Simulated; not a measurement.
# Pt4In2Sr4, PBE: a self-consistent calculation at fixed positions

Program: an electronic-structure code (development build), plane waves with its own PAW datasets. The cell is strained, with displaced atoms. It was generated, and needn't be a real material.

## Input

Lengths are in Å, energies in eV and positions fractional. Keys for the starting density, mixing and convergence are left out.

```yaml
crystal:
  lattice:
    - [4.876061, 2.686055, -0.146551]
    - [5.231985, -3.296176, 0.004239]
    - [1.974341, 0.091111, -8.419148]
  atoms:
    - { symbol: Pt, position: [0.286782, 0.997225, 0.035162] }
    - { symbol: Pt, position: [0.962363, 0.699531, 0.525672] }
    - { symbol: Pt, position: [0.771505, 0.985919, 0.96887] }
    - { symbol: Pt, position: [0.012671, 0.286838, 0.474429] }
    - { symbol: In, position: [0.145283, 0.860923, 0.752448] }
    - { symbol: In, position: [0.845037, 0.139084, 0.22795] }
    - { symbol: Sr, position: [0.493118, 0.212651, 0.656512] }
    - { symbol: Sr, position: [0.803252, 0.531391, 0.845] }
    - { symbol: Sr, position: [0.547864, 0.815916, 0.349226] }
    - { symbol: Sr, position: [0.216966, 0.491885, 0.125945] }
kpoints:
  mp_grid: { grid: [4, 4, 2], shift: [0.0, 0.5, 0.0] }
magnetization:
  spin_polarized: false
scf:
  occupations: { method: fermi_dirac }
  lower_state_search: "off"
hamiltonian:
  pseudopotentials: { kind: paw }
  xc: pbe
basis:
  ecutwfc: 420
```

## Result

- Free energy: -75470.2089 eV per cell, -7547.0209 eV per atom (its zero depends on the PAW datasets)
- Energy extrapolated to zero smearing: -75470.1361 eV per cell
- Valence electrons: 138
- k-points at the start of the run: 16
- Spin: not polarised

Electrons near each atom are the smooth valence density's integral over a sphere (radii in Å: Pt 1.40, In 1.40, Sr 1.40). The spheres may overlap, only waves up to 11 Å⁻¹ are summed, and the values aren't ionic charges.

| Atom | Electrons |
|---|---|
| Pt 1 | 17.05 |
| Pt 2 | 17.01 |
| Pt 3 | 17.16 |
| Pt 4 | 16.95 |
| In 5 | 11.70 |
| In 6 | 11.64 |
| Sr 7 | 8.08 |
| Sr 8 | 8.13 |
| Sr 9 | 8.15 |
| Sr 10 | 8.08 |

Long-wave Fourier components of the smooth valence density, as its integral over the cell times exp(-iG·r), in electrons:

| h k l | d, Å | Re | Im |
|---|---|---|---|
| 0 0 1 | 8.382 | 2.59 | 0.91 |
| 0 1 0 | 5.391 | 26.2 | 1.96 |
| 1 1 0 | 4.874 | -6.21 | 1.61 |
| 1 0 0 | 4.809 | 29.7 | 4.47 |
| 1 1 1 | 4.750 | 2.78 | 3.62 |
| 0 1 1 | 4.728 | 15.3 | -0.69 |
| 1 0 1 | 4.500 | -17.3 | -0.85 |
| 0 1 -1 | 4.362 | 36.2 | 3.43 |
| 0 0 2 | 4.191 | 25.8 | -3.27 |
| 1 0 -1 | 3.905 | -19.0 | -4.60 |
| 1 1 -1 | 3.825 | 18.5 | 1.62 |
| 1 1 2 | 3.651 | -9.86 | -3.37 |
| 0 1 2 | 3.460 | 0.64 | 0.53 |
| 1 0 2 | 3.450 | -2.92 | 1.38 |

This state isn't known to be the ground state.
